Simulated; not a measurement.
# Tm2Pb2, r2SCAN: a self-consistent calculation at fixed positions

Program: an electronic-structure code (development build), plane waves with its own PAW datasets. The cell is a known structure type with other elements put in, at an estimated volume. It was generated, and needn't be a real material.

## Input

Lengths are in Å, energies in eV and positions fractional. Keys for the starting density, mixing and convergence are left out.

```yaml
crystal:
  lattice:
    - [0.0, 4.43212991, 0.0]
    - [4.43212991, 0.0, 0.0]
    - [2.21606495, 2.21606495, -5.50383658]
  atoms:
    - { symbol: Tm, position: [0.0, 0.0, 0.0], spin: 4.0 }
    - { symbol: Tm, position: [0.75, 0.25, 0.5], spin: 4.0 }
    - { symbol: Pb, position: [0.5, 0.5, 0.0] }
    - { symbol: Pb, position: [0.25, 0.75, 0.5] }
kpoints:
  mp_grid: { grid: [5, 5, 3], shift: [0.5, 0.5, 0.5] }
magnetization:
  spin_polarized: true
scf:
  occupations: { method: gaussian, width: 0.0104 }
  lower_state_search: "off"
hamiltonian:
  pseudopotentials: { kind: paw }
  xc: r2scan
basis:
  ecutwfc: 500
```

## Result

- Free energy: -49689.7032 eV per cell, -12422.4258 eV per atom (its zero depends on the PAW datasets)
- Valence electrons: 74
- Spin: collinear
- Total spin moment of the cell: about 3.2 μB

Electrons near each atom are the smooth valence density's integral over a sphere (radii in Å: Tm 1.40, Pb 1.40). The spheres may overlap, only waves up to 11 Å⁻¹ are summed, and the values aren't ionic charges. The spin moments are the program's own, from other spheres that don't overlap.

| Atom | Electrons | Spin moment, μB |
|---|---|---|
| Tm 1 | 20.75 | 1.59 |
| Tm 2 | 20.75 | 1.59 |
| Pb 3 | 12.21 | 0.01 |
| Pb 4 | 12.21 | 0.01 |

Long-wave Fourier components of the smooth valence density, as its integral over the cell times exp(-iG·r), in electrons:

| h k l | d, Å | Re | Im |
|---|---|---|---|
| 0 1 0 | 4.111 | 8.40 | -8.40 |
| 0 1 1 | 4.111 | 8.40 | 8.40 |
| 1 0 0 | 4.111 | 8.40 | 8.40 |
| 1 0 1 | 4.111 | 8.40 | -8.40 |
| 0 1 -1 | 2.826 | 8.05 | 8.05 |
| 1 0 -1 | 2.826 | 8.05 | -8.05 |
| 0 1 2 | 2.826 | 8.03 | -8.03 |
| 1 0 2 | 2.826 | 8.03 | 8.03 |
| 0 0 2 | 2.752 | 43.6 | 0.00 |
| 1 1 0 | 2.723 | 42.9 | 0.00 |
| 1 -1 1 | 2.723 | 42.9 | 0.00 |
| 1 -1 -1 | 2.723 | 42.9 | 0.00 |
| 1 1 2 | 2.723 | 42.9 | 0.00 |
| 0 2 1 | 2.216 | 35.4 | 0.00 |

A later search on this cell and these settings reached a state 1.2 meV per atom lower, so the state above isn't the ground state. An open f shell has many self-consistent states, and a run often ends in a higher one.
